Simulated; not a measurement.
# Li3BrO, r2SCAN: a self-consistent calculation at fixed positions

Program: an electronic-structure code (development build), plane waves with its own PAW datasets. The cell matches entry 7223666 of the Crystallography Open Database, at 0.997 times its volume per atom.

## Input

Lengths are in Å, energies in eV and positions fractional. Keys for the starting density, mixing and convergence are left out.

```yaml
crystal:
  lattice:
    - [4.05235544, 0.0, 0.0]
    - [0.0, 4.05235544, 0.0]
    - [0.0, 0.0, 4.05235544]
  atoms:
    - { symbol: Li, position: [0.5, 0.0, 0.0] }
    - { symbol: Li, position: [0.0, 0.5, 0.0] }
    - { symbol: Li, position: [0.0, 0.0, 0.5] }
    - { symbol: Br, position: [0.5, 0.5, 0.5] }
    - { symbol: O, position: [0.0, 0.0, 0.0] }
kpoints:
  mp_grid: { grid: [5, 5, 5], shift: [0.0, 0.0, 0.0] }
magnetization:
  spin_polarized: false
scf:
  occupations: { method: fermi_dirac }
  lower_state_search: "off"
hamiltonian:
  pseudopotentials: { kind: paw }
  xc: r2scan
basis:
  ecutwfc: 500
```

## Result

- Free energy: -3983.4200 eV per cell, -796.6840 eV per atom (its zero depends on the PAW datasets)
- Energy extrapolated to zero smearing: -3983.4200 eV per cell
- Valence electrons: 22
- k-points at the start of the run: 10
- Spin: not polarised

Electrons near each atom are the smooth valence density's integral over a sphere (radii in Å: Li 1.40, Br 1.40, O 0.95). The spheres may overlap, only waves up to 11 Å⁻¹ are summed, and the values aren't ionic charges.

| Atom | Electrons |
|---|---|
| Li 1 | 2.99 |
| Li 2 | 2.99 |
| Li 3 | 2.99 |
| Br 4 | 6.15 |
| O 5 | 5.68 |

Long-wave Fourier components of the smooth valence density, as its integral over the cell times exp(-iG·r), in electrons:

| h k l | d, Å | Re | Im |
|---|---|---|---|
| 0 0 1 | 4.052 | 3.22 | 0.00 |
| 0 1 0 | 4.052 | 3.22 | 0.00 |
| 1 0 0 | 4.052 | 3.22 | 0.00 |
| 0 1 1 | 2.865 | 5.38 | 0.00 |
| 0 1 -1 | 2.865 | 5.38 | 0.00 |
| 1 0 1 | 2.865 | 5.38 | 0.00 |
| 1 0 -1 | 2.865 | 5.38 | 0.00 |
| 1 1 0 | 2.865 | 5.38 | 0.00 |
| 1 -1 0 | 2.865 | 5.38 | 0.00 |
| 1 1 1 | 2.340 | -2.75 | 0.00 |
| 1 1 -1 | 2.340 | -2.75 | 0.00 |
| 1 -1 1 | 2.340 | -2.75 | 0.00 |
| 1 -1 -1 | 2.340 | -2.75 | 0.00 |
| 0 0 2 | 2.026 | 8.36 | 0.00 |

This state isn't known to be the ground state.
